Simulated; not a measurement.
# HHgF3, r2SCAN: a self-consistent calculation at fixed positions

Program: an electronic-structure code (development build), plane waves with its own PAW datasets. The cell is a known structure type with other elements put in, then strained and with its atoms displaced. It was generated, and needn't be a real material.

## Input

Lengths are in Å, energies in eV and positions fractional. Keys for the starting density, mixing and convergence are left out.

```yaml
crystal:
  lattice:
    - [4.008473, -0.068748, 0.012077]
    - [-0.068748, 4.130972, -0.025565]
    - [0.012077, -0.025565, 4.124136]
  atoms:
    - { symbol: H, position: [0.995251, 0.007339, 0.002173] }
    - { symbol: Hg, position: [0.487678, 0.504356, 0.484237] }
    - { symbol: F, position: [0.011365, 0.492236, 0.498609] }
    - { symbol: F, position: [0.481766, 0.996076, 0.515921] }
    - { symbol: F, position: [0.521404, 0.515328, 0.996645] }
kpoints:
  mp_grid: { grid: [5, 4, 5], shift: [0.0, 0.5, 0.5] }
magnetization:
  spin_polarized: false
scf:
  occupations: { method: fermi_dirac }
  lower_state_search: "off"
hamiltonian:
  pseudopotentials: { kind: paw }
  xc: r2scan
basis:
  ecutwfc: 500
```

## Result

- Free energy: -16265.5856 eV per cell, -3253.1171 eV per atom (its zero depends on the PAW datasets)
- Energy extrapolated to zero smearing: -16265.5209 eV per cell
- Valence electrons: 42
- k-points at the start of the run: 50
- Spin: not polarised

Electrons near each atom are the smooth valence density's integral over a sphere (radii in Å: H 0.66, Hg 1.40, F 0.96). The spheres may overlap, only waves up to 11 Å⁻¹ are summed, and the values aren't ionic charges.

| Atom | Electrons |
|---|---|
| H 1 | 0.37 |
| Hg 2 | 18.98 |
| F 3 | 6.78 |
| F 4 | 6.73 |
| F 5 | 6.74 |

Long-wave Fourier components of the smooth valence density, as its integral over the cell times exp(-iG·r), in electrons:

| h k l | d, Å | Re | Im |
|---|---|---|---|
| 0 1 0 | 4.129 | -20.6 | 0.83 |
| 0 0 1 | 4.124 | -20.5 | -0.79 |
| 1 0 0 | 4.007 | -20.3 | -1.43 |
| 0 1 -1 | 2.936 | 7.18 | -1.37 |
| 1 -1 0 | 2.925 | 7.20 | 1.25 |
| 0 1 1 | 2.900 | 7.10 | 1.96 |
| 1 0 1 | 2.882 | 6.94 | 3.13 |
| 1 0 -1 | 2.866 | 7.00 | 2.15 |
| 1 1 0 | 2.828 | 6.86 | -1.25 |
| 1 -1 1 | 2.400 | 4.65 | -2.66 |
| 1 -1 -1 | 2.372 | 4.33 | -0.01 |
| 1 1 -1 | 2.337 | 4.19 | 0.28 |
| 1 1 1 | 2.328 | 4.46 | -2.29 |
| 0 2 0 | 2.064 | 20.8 | -0.66 |

This state isn't known to be the ground state.
